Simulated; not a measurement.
# EuRh3B2, ωPBEh: a self-consistent calculation at fixed positions

Program: an electronic-structure code (development build), plane waves with its own PAW datasets. The cell is a known structure type with other elements put in, at an estimated volume. It was generated, and needn't be a real material.

## Input

Lengths are in Å, energies in eV and positions fractional. Keys for the starting density, mixing and convergence are left out.

```yaml
crystal:
  lattice:
    - [5.633218, 0.0, 0.0]
    - [-2.816609, 4.87851, 0.0]
    - [0.0, 0.0, 3.085712]
  atoms:
    - { symbol: Eu, position: [0.0, 0.0, 0.0] }
    - { symbol: Rh, position: [0.5, 0.0, 0.5] }
    - { symbol: Rh, position: [0.5, 0.5, 0.5] }
    - { symbol: Rh, position: [0.0, 0.5, 0.5] }
    - { symbol: B, position: [0.3333, 0.6667, 0.0] }
    - { symbol: B, position: [0.6666, 0.3333, 0.0] }
kpoints:
  mp_grid: { grid: [2, 2, 4], shift: [0, 0, 0] }
magnetization:
  spin_polarized: false
scf:
  occupations: { method: gaussian, width: 0.0125 }
hamiltonian:
  pseudopotentials: { kind: paw }
  xc: wpbeh
basis:
  ecutwfc: 420
```

## Result

The hybrid ran on the mesh above. Its free energy and density were then corrected to a 4×4×6 mesh, by adding the change that a PBE run showed between the two meshes.

- Free energy: -28278.3402 eV per cell, -4713.0567 eV per atom (its zero depends on the PAW datasets)
- Valence electrons: 74
- Spin: not polarised

Electrons near each atom are the smooth valence density's integral over a sphere (radii in Å: Eu 1.40, Rh 1.40, B 1.15). The spheres may overlap, only waves up to 11 Å⁻¹ are summed, and the values aren't ionic charges.

| Atom | Electrons |
|---|---|
| Eu 1 | 14.62 |
| Rh 2 | 16.50 |
| Rh 3 | 16.50 |
| Rh 4 | 16.50 |
| B 5 | 2.85 |
| B 6 | 2.85 |

Long-wave Fourier components of the smooth valence density, as its integral over the cell times exp(-iG·r), in electrons:

| h k l | d, Å | Re | Im |
|---|---|---|---|
| 0 1 0 | 4.878 | -3.21 | 0.00 |
| 1 0 0 | 4.878 | -3.21 | 0.00 |
| 1 -1 0 | 4.878 | -3.20 | 0.00 |
| 0 0 1 | 3.086 | -20.3 | 0.00 |
| 1 1 0 | 2.817 | 0.92 | 0.00 |
| 1 -2 0 | 2.817 | 0.97 | 0.00 |
| 2 -1 0 | 2.817 | 0.97 | 0.00 |
| 0 1 1 | 2.608 | 16.6 | 0.00 |
| 0 1 -1 | 2.608 | 16.6 | 0.00 |
| 1 0 1 | 2.608 | 16.6 | 0.00 |
| 1 0 -1 | 2.608 | 16.6 | 0.00 |
| 1 -1 1 | 2.608 | 16.6 | 0.00 |
| 1 -1 -1 | 2.608 | 16.6 | 0.00 |
| 0 2 0 | 2.439 | 32.7 | 0.00 |

A later search on this cell and these settings reached a state 15 meV per atom lower, so the state above isn't the ground state.
